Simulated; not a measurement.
# LaIr3B2, PBE: a self-consistent calculation at fixed positions

Program: an electronic-structure code (development build), plane waves with its own PAW datasets. The cell is strained, with displaced atoms. It was generated, and needn't be a real material.

## Input

Lengths are in Å, energies in eV and positions fractional. Keys for the starting density, mixing and convergence are left out.

```yaml
crystal:
  lattice:
    - [5.453635, 0.12543, 0.047011]
    - [-2.618192, 4.741655, -0.029916]
    - [0.026427, -0.004161, 3.119752]
  atoms:
    - { symbol: La, position: [0.942401, 0.946701, 0.065923] }
    - { symbol: Ir, position: [0.440234, 0.037853, 0.488427] }
    - { symbol: Ir, position: [0.525035, 0.576069, 0.541619] }
    - { symbol: Ir, position: [0.025038, 0.540267, 0.586299] }
    - { symbol: B, position: [0.346691, 0.667216, 0.023286] }
    - { symbol: B, position: [0.704338, 0.346485, 0.029386] }
kpoints:
  mp_grid: { grid: [4, 4, 6], shift: [0.5, 0.0, 0.0] }
magnetization:
  spin_polarized: false
scf:
  occupations: { method: gaussian, width: 0.0368 }
  lower_state_search: "off"
hamiltonian:
  pseudopotentials: { kind: paw }
  xc: pbe
basis:
  ecutwfc: 420
```

## Result

- Free energy: -42369.1305 eV per cell, -7061.5217 eV per atom (its zero depends on the PAW datasets)
- Energy extrapolated to zero smearing: -42369.1296 eV per cell
- Valence electrons: 68
- k-points at the start of the run: 48
- Spin: not polarised

Electrons near each atom are the smooth valence density's integral over a sphere (radii in Å: La 1.40, Ir 1.40, B 1.15). The spheres may overlap, only waves up to 11 Å⁻¹ are summed, and the values aren't ionic charges.

| Atom | Electrons |
|---|---|
| La 1 | 8.65 |
| Ir 2 | 16.23 |
| Ir 3 | 16.60 |
| Ir 4 | 16.47 |
| B 5 | 3.47 |
| B 6 | 3.02 |

Long-wave Fourier components of the smooth valence density, as its integral over the cell times exp(-iG·r), in electrons:

| h k l | d, Å | Re | Im |
|---|---|---|---|
| 1 0 0 | 4.835 | -7.82 | -2.15 |
| 0 1 0 | 4.801 | -7.58 | 8.99 |
| 1 -1 0 | 4.649 | -6.84 | -4.32 |
| 0 0 1 | 3.119 | -22.2 | 5.04 |
| 1 1 0 | 2.816 | -5.34 | -1.22 |
| 2 -1 0 | 2.724 | -7.79 | 7.05 |
| 1 -2 0 | 2.706 | 1.62 | -11.4 |
| 1 0 1 | 2.638 | 11.3 | 5.96 |
| 0 1 -1 | 2.620 | 9.55 | 5.29 |
| 0 1 1 | 2.612 | 5.68 | -10.5 |
| 1 -1 1 | 2.610 | 7.44 | 0.39 |
| 1 0 -1 | 2.605 | 9.93 | 2.28 |
| 1 -1 -1 | 2.571 | 8.52 | 5.96 |
| 2 0 0 | 2.417 | 21.2 | 2.50 |

This state isn't known to be the ground state.
